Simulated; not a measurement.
# Al2B2O6, PBE: a self-consistent calculation at fixed positions

Program: an electronic-structure code (development build), plane waves with its own PAW datasets. The cell is strained, with displaced atoms. It was generated, and needn't be a real material.

## Input

Lengths are in Å, energies in eV and positions fractional. Keys for the starting density, mixing and convergence are left out.

```yaml
crystal:
  lattice:
    - [4.519742, 0.019974, 0.065941]
    - [-2.242573, 3.952481, -0.029439]
    - [-2.186423, 1.315022, 4.583515]
  atoms:
    - { symbol: Al, position: [0.011915, 0.001334, 0.006165] }
    - { symbol: Al, position: [0.509228, 0.499869, 0.508572] }
    - { symbol: B, position: [0.243828, 0.746379, 0.752593] }
    - { symbol: B, position: [0.75138, 0.24849, 0.243395] }
    - { symbol: O, position: [0.947759, 0.752014, 0.753471] }
    - { symbol: O, position: [0.251577, 0.444566, 0.739072] }
    - { symbol: O, position: [0.556804, 0.051826, 0.74899] }
    - { symbol: O, position: [0.040831, 0.238726, 0.239624] }
    - { symbol: O, position: [0.765921, 0.562061, 0.250168] }
    - { symbol: O, position: [0.440932, 0.937205, 0.24793] }
kpoints:
  mp_grid: { grid: [5, 5, 4], shift: [0.5, 0.0, 0.0] }
magnetization:
  spin_polarized: false
scf:
  occupations: { method: fermi_dirac }
  lower_state_search: "off"
hamiltonian:
  pseudopotentials: { kind: paw }
  xc: pbe
basis:
  ecutwfc: 420
```

## Result

- Free energy: -4803.1747 eV per cell, -480.3175 eV per atom (its zero depends on the PAW datasets)
- Energy extrapolated to zero smearing: -4803.1747 eV per cell
- Valence electrons: 48
- k-points at the start of the run: 51
- Spin: not polarised

Electrons near each atom are the smooth valence density's integral over a sphere (radii in Å: Al 1.40, B 1.15, O 0.95). The spheres may overlap, only waves up to 11 Å⁻¹ are summed, and the values aren't ionic charges.

| Atom | Electrons |
|---|---|
| Al 1 | 3.40 |
| Al 2 | 3.17 |
| B 3 | 5.10 |
| B 4 | 5.18 |
| O 5 | 5.99 |
| O 6 | 5.95 |
| O 7 | 5.92 |
| O 8 | 5.99 |
| O 9 | 5.94 |
| O 10 | 5.93 |

Long-wave Fourier components of the smooth valence density, as its integral over the cell times exp(-iG·r), in electrons:

| h k l | d, Å | Re | Im |
|---|---|---|---|
| 0 0 1 | 4.614 | 0.25 | 0.01 |
| 1 0 0 | 3.816 | 0.76 | 0.25 |
| 0 1 0 | 3.808 | 0.46 | 0.53 |
| 1 -1 -1 | 3.739 | -0.07 | -0.53 |
| 0 1 1 | 3.441 | -3.82 | -0.45 |
| 1 -1 0 | 3.441 | -4.89 | 0.10 |
| 1 0 -1 | 3.386 | -4.47 | 0.89 |
| 1 0 1 | 2.635 | 5.47 | -0.35 |
| 0 1 -1 | 2.604 | 4.80 | 0.17 |
| 1 -1 -2 | 2.560 | 3.67 | 0.04 |
| 0 0 2 | 2.307 | -23.3 | -1.05 |
| 1 1 0 | 2.289 | -8.74 | -0.11 |
| 1 -1 1 | 2.286 | -0.02 | 0.21 |
| 1 -2 -1 | 2.272 | -9.50 | 0.53 |

This state isn't known to be the ground state.
